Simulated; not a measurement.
# Te6Ta3, PBE: a self-consistent calculation at fixed positions

Program: an electronic-structure code (development build), plane waves with its own PAW datasets. The cell is a slab in vacuum. It was generated, and needn't be a real material.

## Input

Lengths are in Å, energies in eV and positions fractional. Keys for the starting density, mixing and convergence are left out.

```yaml
crystal:
  lattice:
    - [3.611082, 0.0, 0.0]
    - [-2.153587, 7.469667, 0.0]
    - [0.0, 0.0, 16.268276]
  atoms:
    - { symbol: Te, position: [0.91095, 0.610243, 0.444595] }
    - { symbol: Te, position: [0.027137, 0.813702, 0.248344] }
    - { symbol: Ta, position: [0.630884, 0.088966, 0.25383] }
    - { symbol: Ta, position: [0.273201, 0.321834, 0.462047] }
    - { symbol: Te, position: [0.225727, 0.351086, 0.281961] }
    - { symbol: Te, position: [0.630407, 0.084632, 0.424176] }
    - { symbol: Ta, position: [0.970027, 0.937604, 0.087731] }
    - { symbol: Te, position: [0.594632, 0.232513, 0.101848] }
    - { symbol: Te, position: [0.330459, 0.635814, 0.090503] }
kpoints:
  mp_grid: { grid: [5, 3, 1], shift: [0.5, 0.0, 0.0] }
magnetization:
  spin_polarized: false
scf:
  occupations: { method: fermi_dirac }
  lower_state_search: "off"
hamiltonian:
  pseudopotentials: { kind: paw }
  xc: pbe
basis:
  ecutwfc: 420
```

## Result

- Free energy: -71674.7614 eV per cell, -7963.8624 eV per atom (its zero depends on the PAW datasets)
- Energy extrapolated to zero smearing: -71674.6417 eV per cell
- Valence electrons: 135
- k-points at the start of the run: 8
- Spin: not polarised

Electrons near each atom are the smooth valence density's integral over a sphere (radii in Å: Te 1.40, Ta 1.40). The spheres may overlap, only waves up to 11 Å⁻¹ are summed, and the values aren't ionic charges.

| Atom | Electrons |
|---|---|
| Te 1 | 14.10 |
| Te 2 | 14.23 |
| Ta 3 | 11.35 |
| Ta 4 | 11.15 |
| Te 5 | 14.24 |
| Te 6 | 14.37 |
| Ta 7 | 10.99 |
| Te 8 | 14.19 |
| Te 9 | 14.08 |

Long-wave Fourier components of the smooth valence density, as the integral over the cell of the density times exp(-iG·r), in electrons:

| h k l | d, Å | Re | Im |
|---|---|---|---|
| 0 0 1 | 16.268 | -7.64 | -83.5 |
| 0 0 2 | 8.134 | 5.86 | -5.03 |
| 0 1 0 | 7.470 | 5.67 | -11.8 |
| 0 1 1 | 6.788 | 0.64 | 2.61 |
| 0 1 -1 | 6.788 | 14.8 | 20.2 |
| 0 1 2 | 5.502 | -1.88 | -4.38 |
| 0 1 -2 | 5.502 | -20.1 | 3.84 |
| 0 0 3 | 5.423 | -15.6 | -32.8 |
| 0 1 3 | 4.388 | 0.31 | 4.56 |
| 0 1 -3 | 4.388 | 4.27 | -5.68 |
| 0 0 4 | 4.067 | 9.10 | -1.27 |
| 0 2 0 | 3.735 | -11.6 | -10.9 |
| 0 2 1 | 3.640 | -6.52 | 13.9 |
| 0 2 -1 | 3.640 | -6.55 | -5.18 |

This state isn't known to be the ground state.
